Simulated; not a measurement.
# ThS, PBEsol: a self-consistent calculation at fixed positions

Program: an electronic-structure code (development build), plane waves with its own PAW datasets. The cell is strained, with displaced atoms. It was generated, and needn't be a real material.

## Input

Lengths are in Å, energies in eV and positions fractional. Keys for the starting density, mixing and convergence are left out.

```yaml
crystal:
  lattice:
    - [0.032546, 2.868367, 2.737061]
    - [2.891487, 0.001698, 2.767909]
    - [2.900204, 2.907933, -0.00702]
  atoms:
    - { symbol: Th, position: [0.967228, 0.002077, 0.043025] }
    - { symbol: S, position: [0.476525, 0.454835, 0.541976] }
kpoints:
  mp_grid: { grid: [6, 6, 6], shift: [0.0, 0.5, 0.0] }
magnetization:
  spin_polarized: false
scf:
  occupations: { method: fermi_dirac, width: 0.0522 }
  lower_state_search: "off"
hamiltonian:
  pseudopotentials: { kind: paw }
  xc: pbesol
basis:
  ecutwfc: 420
```

## Result

- Free energy: -13944.7564 eV per cell, -6972.3782 eV per atom (its zero depends on the PAW datasets)
- Energy extrapolated to zero smearing: -13944.7524 eV per cell
- Valence electrons: 18
- k-points at the start of the run: 108
- Spin: not polarised

Electrons near each atom are the smooth valence density's integral over a sphere (radii in Å: Th 1.40, S 1.32). The spheres may overlap, only waves up to 11 Å⁻¹ are summed, and the values aren't ionic charges.

| Atom | Electrons |
|---|---|
| Th 1 | 8.66 |
| S 2 | 5.61 |

Long-wave Fourier components of the smooth valence density, as its integral over the cell times exp(-iG·r), in electrons:

| h k l | d, Å | Re | Im |
|---|---|---|---|
| 0 0 1 | 3.299 | 1.48 | -0.42 |
| 1 1 1 | 3.288 | 1.55 | -0.89 |
| 0 1 0 | 3.287 | 1.66 | -0.94 |
| 1 0 0 | 3.239 | 1.40 | 0.48 |
| 1 0 1 | 2.887 | 5.95 | -0.51 |
| 0 1 1 | 2.879 | 5.79 | -0.93 |
| 1 1 0 | 2.756 | 5.04 | 1.52 |
| 1 1 2 | 2.054 | 2.06 | -0.49 |
| 1 -1 0 | 2.024 | 1.96 | 0.11 |
| 0 1 -1 | 2.007 | 1.73 | 0.71 |
| 1 2 1 | 2.000 | 1.76 | 0.28 |
| 1 0 -1 | 1.982 | 1.59 | 0.77 |
| 2 1 1 | 1.980 | 1.72 | 0.38 |
| 1 0 2 | 1.745 | 0.06 | -0.01 |

This state isn't known to be the ground state.
